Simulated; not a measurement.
# Sn4Pr2Pd2, PBE: a self-consistent calculation at fixed positions

Program: an electronic-structure code (development build), plane waves with its own PAW datasets. The cell is a known structure type with other elements put in, then strained and with its atoms displaced. It was generated, and needn't be a real material.

## Input

Lengths are in Å, energies in eV and positions fractional. Keys for the starting density, mixing and convergence are left out.

```yaml
crystal:
  lattice:
    - [4.398929, -0.07954, -0.018137]
    - [-0.07954, 4.309944, -0.091251]
    - [-0.039785, -0.200166, 9.817632]
  atoms:
    - { symbol: Sn, position: [0.750224, 0.308467, 0.491781] }
    - { symbol: Sn, position: [0.181554, 0.759166, 0.525266] }
    - { symbol: Sn, position: [0.232528, 0.261284, 0.663136] }
    - { symbol: Sn, position: [0.781622, 0.770298, 0.330909] }
    - { symbol: Pr, position: [0.212829, 0.246311, 0.237375] }
    - { symbol: Pr, position: [0.731729, 0.721395, 0.731685] }
    - { symbol: Pd, position: [0.792839, 0.220083, 0.004309] }
    - { symbol: Pd, position: [0.210612, 0.834991, 0.024451] }
kpoints:
  mp_grid: { grid: [4, 4, 2], shift: [0.0, 0.0, 0.5] }
magnetization:
  spin_polarized: false
scf:
  occupations: { method: fermi_dirac }
  lower_state_search: "off"
hamiltonian:
  pseudopotentials: { kind: paw }
  xc: pbe
basis:
  ecutwfc: 420
```

## Result

- Free energy: -51906.8399 eV per cell, -6488.3550 eV per atom (its zero depends on the PAW datasets)
- Energy extrapolated to zero smearing: -51906.4169 eV per cell
- Valence electrons: 118
- k-points at the start of the run: 16
- Spin: not polarised

Electrons near each atom are the smooth valence density's integral over a sphere (radii in Å: Sn 1.40, Pr 1.40, Pd 1.40). The spheres may overlap, only waves up to 11 Å⁻¹ are summed, and the values aren't ionic charges.

| Atom | Electrons |
|---|---|
| Sn 1 | 12.75 |
| Sn 2 | 12.86 |
| Sn 3 | 12.71 |
| Sn 4 | 12.60 |
| Pr 5 | 10.55 |
| Pr 6 | 10.61 |
| Pd 7 | 17.11 |
| Pd 8 | 17.15 |

Long-wave Fourier components of the smooth valence density, as its integral over the cell times exp(-iG·r), in electrons:

| h k l | d, Å | Re | Im |
|---|---|---|---|
| 0 0 1 | 9.811 | -5.47 | -1.98 |
| 0 0 2 | 4.905 | 22.4 | -11.8 |
| 1 0 0 | 4.397 | 16.2 | 0.96 |
| 0 1 0 | 4.305 | 6.16 | -1.26 |
| 1 0 -1 | 4.026 | -0.43 | 1.41 |
| 0 1 -1 | 4.004 | 11.3 | 0.66 |
| 1 0 1 | 3.998 | 3.77 | -5.55 |
| 0 1 1 | 3.883 | 14.0 | -7.70 |
| 0 1 -2 | 3.305 | 14.8 | -1.41 |
| 1 0 -2 | 3.289 | 28.4 | 2.81 |
| 0 0 3 | 3.270 | 25.5 | -2.70 |
| 1 0 2 | 3.259 | -13.1 | -0.54 |
| 0 1 2 | 3.171 | -1.92 | -2.83 |
| 1 -1 0 | 3.134 | -6.18 | -8.46 |

This state isn't known to be the ground state.
